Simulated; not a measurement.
# TlBiK2S4, r2SCAN: a self-consistent calculation at fixed positions

Program: an electronic-structure code (development build), plane waves with its own PAW datasets. The cell is a crystal's, with a point defect. It was generated, and needn't be a real material.

## Input

Lengths are in Å, energies in eV and positions fractional. Keys for the starting density, mixing and convergence are left out.

```yaml
crystal:
  lattice:
    - [5.882264, 3.388108, 0.058597]
    - [-2.046014, 3.535781, -0.025076]
    - [0.117243, -2.341137, 7.135533]
  atoms:
    - { symbol: Tl, position: [0.018096, 0.042128, 0.007704] }
    - { symbol: Bi, position: [0.467099, 0.492274, 0.995172] }
    - { symbol: K, position: [0.252441, 0.73177, 0.507095] }
    - { symbol: K, position: [0.782156, 0.291522, 0.507885] }
    - { symbol: S, position: [0.406436, 0.117922, 0.225118] }
    - { symbol: S, position: [0.865118, 0.610399, 0.229982] }
    - { symbol: S, position: [0.101286, 0.35544, 0.808138] }
    - { symbol: S, position: [0.635946, 0.866771, 0.784005] }
kpoints:
  mp_grid: { grid: [3, 5, 3], shift: [0.5, 0.5, 0.5] }
magnetization:
  spin_polarized: false
scf:
  occupations: { method: methfessel_paxton, width: 0.0241 }
  lower_state_search: "off"
hamiltonian:
  pseudopotentials: { kind: paw }
  xc: r2scan
basis:
  ecutwfc: 500
```

## Result

- Free energy: -30583.1887 eV per cell, -3822.8986 eV per atom (its zero depends on the PAW datasets)
- Energy extrapolated to zero smearing: -30583.1887 eV per cell
- Valence electrons: 70
- k-points at the start of the run: 23
- Spin: not polarised

Electrons near each atom are the smooth valence density's integral over a sphere (radii in Å: Tl 1.40, Bi 1.40, K 1.40, S 1.32). The spheres may overlap, only waves up to 11 Å⁻¹ are summed, and the values aren't ionic charges.

| Atom | Electrons |
|---|---|
| Tl 1 | 11.23 |
| Bi 2 | 12.67 |
| K 3 | 7.87 |
| K 4 | 7.93 |
| S 5 | 5.34 |
| S 6 | 5.25 |
| S 7 | 5.46 |
| S 8 | 5.29 |

Long-wave Fourier components of the smooth valence density, as its integral over the cell times exp(-iG·r), in electrons:

| h k l | d, Å | Re | Im |
|---|---|---|---|
| 0 0 1 | 7.132 | 13.1 | 0.17 |
| 1 0 0 | 6.721 | -0.17 | -2.05 |
| 1 0 -1 | 5.274 | -2.13 | -4.04 |
| 1 0 1 | 4.581 | -2.00 | -3.03 |
| 0 1 -1 | 3.940 | 0.71 | -3.14 |
| 0 1 0 | 3.914 | -3.67 | -2.86 |
| 0 0 2 | 3.566 | 16.4 | 0.48 |
| 1 1 -1 | 3.452 | 1.77 | 0.39 |
| 1 -1 0 | 3.446 | 4.76 | 3.01 |
| 2 0 0 | 3.361 | 6.13 | 4.01 |
| 1 0 -2 | 3.350 | 0.15 | -3.91 |
| 1 -1 1 | 3.348 | 14.8 | 3.57 |
| 1 1 0 | 3.322 | 13.5 | -3.36 |
| 2 0 -1 | 3.219 | 14.6 | -0.47 |

This state isn't known to be the ground state.
